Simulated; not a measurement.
# PbIr4O8, LDA: a self-consistent calculation at fixed positions

Program: an electronic-structure code (development build), plane waves with its own PAW datasets. The cell is a known structure type with other elements put in, then strained and with its atoms displaced. It was generated, and needn't be a real material.

## Input

Lengths are in Å, energies in eV and positions fractional. Keys for the starting density, mixing and convergence are left out.

```yaml
crystal:
  lattice:
    - [0.018233, 0.001532, 3.050183]
    - [4.899612, -4.848298, 1.551735]
    - [4.843535, 4.810454, -1.49356]
  atoms:
    - { symbol: Pb, position: [0.549501, 0.012375, 0.997263] }
    - { symbol: Ir, position: [0.069714, 0.185166, 0.509105] }
    - { symbol: Ir, position: [0.203108, 0.506992, 0.196289] }
    - { symbol: Ir, position: [0.7374, 0.814118, 0.484] }
    - { symbol: Ir, position: [0.630909, 0.521126, 0.845501] }
    - { symbol: O, position: [0.527871, 0.289876, 0.388663] }
    - { symbol: O, position: [0.807838, 0.616265, 0.304776] }
    - { symbol: O, position: [0.41857, 0.704889, 0.597563] }
    - { symbol: O, position: [0.165837, 0.413851, 0.683638] }
    - { symbol: O, position: [0.789729, 0.045936, 0.625324] }
    - { symbol: O, position: [0.867005, 0.320175, 0.041771] }
    - { symbol: O, position: [0.215304, 0.964117, 0.360053] }
    - { symbol: O, position: [0.127454, 0.63456, 0.939929] }
kpoints:
  mp_grid: { grid: [6, 3, 3], shift: [0.5, 0.5, 0.5] }
magnetization:
  spin_polarized: false
scf:
  occupations: { method: fermi_dirac }
  lower_state_search: "off"
hamiltonian:
  pseudopotentials: { kind: paw }
  xc: lda
basis:
  ecutwfc: 420
```

## Result

- Free energy: -62676.7400 eV per cell, -4821.2877 eV per atom (its zero depends on the PAW datasets)
- Energy extrapolated to zero smearing: -62676.6333 eV per cell
- Valence electrons: 130
- k-points at the start of the run: 27
- Spin: not polarised

Electrons near each atom are the smooth valence density's integral over a sphere (radii in Å: Pb 1.40, Ir 1.40, O 0.95). The spheres may overlap, only waves up to 11 Å⁻¹ are summed, and the values aren't ionic charges.

| Atom | Electrons |
|---|---|
| Pb 1 | 11.90 |
| Ir 2 | 17.69 |
| Ir 3 | 17.41 |
| Ir 4 | 17.85 |
| Ir 5 | 17.26 |
| O 6 | 5.97 |
| O 7 | 6.21 |
| O 8 | 5.96 |
| O 9 | 5.75 |
| O 10 | 5.95 |
| O 11 | 5.71 |
| O 12 | 5.94 |
| O 13 | 5.97 |

Long-wave Fourier components of the smooth valence density, as its integral over the cell times exp(-iG·r), in electrons:

| h k l | d, Å | Re | Im |
|---|---|---|---|
| 0 1 0 | 6.887 | -13.3 | 1.28 |
| 0 0 1 | 6.833 | -14.5 | -2.42 |
| 0 1 1 | 4.871 | -19.0 | -0.55 |
| 0 1 -1 | 4.830 | -18.8 | -0.59 |
| 0 2 0 | 3.443 | 14.0 | -7.56 |
| 0 0 2 | 3.417 | 19.7 | 5.03 |
| 0 2 1 | 3.086 | 30.1 | -2.07 |
| 0 1 2 | 3.071 | 21.0 | -5.35 |
| 0 2 -1 | 3.064 | 23.4 | -3.84 |
| 0 1 -2 | 3.050 | 32.2 | -0.11 |
| 1 1 0 | 2.921 | -9.43 | -1.34 |
| 1 0 0 | 2.909 | 1.08 | 4.44 |
| 1 1 -1 | 2.908 | -5.04 | -1.06 |
| 1 0 -1 | 2.901 | 0.49 | 4.95 |

This state isn't known to be the ground state.
